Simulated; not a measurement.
# Ru8La4, LDA: a self-consistent calculation at fixed positions

Program: an electronic-structure code (development build), plane waves with its own PAW datasets. The cell is a slab in vacuum. It was generated, and needn't be a real material.

## Input

Lengths are in Å, energies in eV and positions fractional. Keys for the starting density, mixing and convergence are left out.

```yaml
crystal:
  lattice:
    - [5.363039, 0.0, 0.0]
    - [2.680382, 4.652082, 0.0]
    - [0.0, 0.0, 20.011771]
  atoms:
    - { symbol: Ru, position: [0.822777, 0.807467, 0.121987] }
    - { symbol: Ru, position: [0.14834, 0.156232, 0.341595] }
    - { symbol: Ru, position: [0.660143, 0.637884, 0.013587] }
    - { symbol: Ru, position: [0.98678, 0.96831, 0.231396] }
    - { symbol: Ru, position: [0.820466, 0.309124, 0.124278] }
    - { symbol: Ru, position: [0.148829, 0.650707, 0.342949] }
    - { symbol: Ru, position: [0.318266, 0.810414, 0.126938] }
    - { symbol: Ru, position: [0.656584, 0.143933, 0.341612] }
    - { symbol: La, position: [0.313163, 0.302129, 0.206361] }
    - { symbol: La, position: [0.644779, 0.643349, 0.423681] }
    - { symbol: La, position: [0.312413, 0.307655, 0.038399] }
    - { symbol: La, position: [0.648617, 0.639645, 0.259861] }
kpoints:
  mp_grid: { grid: [4, 4, 1], shift: [0.0, 0.0, 0.0] }
magnetization:
  spin_polarized: false
scf:
  occupations: { method: gaussian, width: 0.1246 }
  lower_state_search: "off"
hamiltonian:
  pseudopotentials: { kind: paw }
  xc: lda
basis:
  ecutwfc: 420
```

## Result

- Free energy: -70365.0049 eV per cell, -5863.7504 eV per atom (its zero depends on the PAW datasets)
- Energy extrapolated to zero smearing: -70364.9189 eV per cell
- Valence electrons: 172
- k-points at the start of the run: 10
- Spin: not polarised

Electrons near each atom are the smooth valence density's integral over a sphere (radii in Å: Ru 1.40, La 1.40). The spheres may overlap, only waves up to 11 Å⁻¹ are summed, and the values aren't ionic charges.

| Atom | Electrons |
|---|---|
| Ru 1 | 15.20 |
| Ru 2 | 15.15 |
| Ru 3 | 14.98 |
| Ru 4 | 15.30 |
| Ru 5 | 15.20 |
| Ru 6 | 15.15 |
| Ru 7 | 15.22 |
| Ru 8 | 15.15 |
| La 9 | 8.45 |
| La 10 | 8.25 |
| La 11 | 8.26 |
| La 12 | 8.45 |

Long-wave Fourier components of the smooth valence density, as its integral over the cell times exp(-iG·r), in electrons:

| h k l | d, Å | Re | Im |
|---|---|---|---|
| 0 0 1 | 20.012 | 28.5 | -119 |
| 0 0 2 | 10.006 | -21.8 | -10.3 |
| 0 0 3 | 6.671 | 22.1 | -28.1 |
| 0 0 4 | 5.003 | -30.1 | -22.7 |
| 0 1 0 | 4.652 | 3.16 | 11.6 |
| 1 0 0 | 4.647 | 6.34 | 11.6 |
| 1 1 0 | 4.646 | 7.57 | -9.63 |
| 0 1 1 | 4.531 | -3.49 | -1.08 |
| 0 1 -1 | 4.531 | -9.41 | 23.2 |
| 1 0 1 | 4.527 | -2.98 | -1.61 |
| 1 0 -1 | 4.527 | -6.63 | 25.3 |
| 1 1 1 | 4.526 | -1.05 | -25.5 |
| 1 1 -1 | 4.526 | -4.63 | -0.25 |
| 0 1 2 | 4.218 | -8.87 | 8.07 |

This state isn't known to be the ground state.
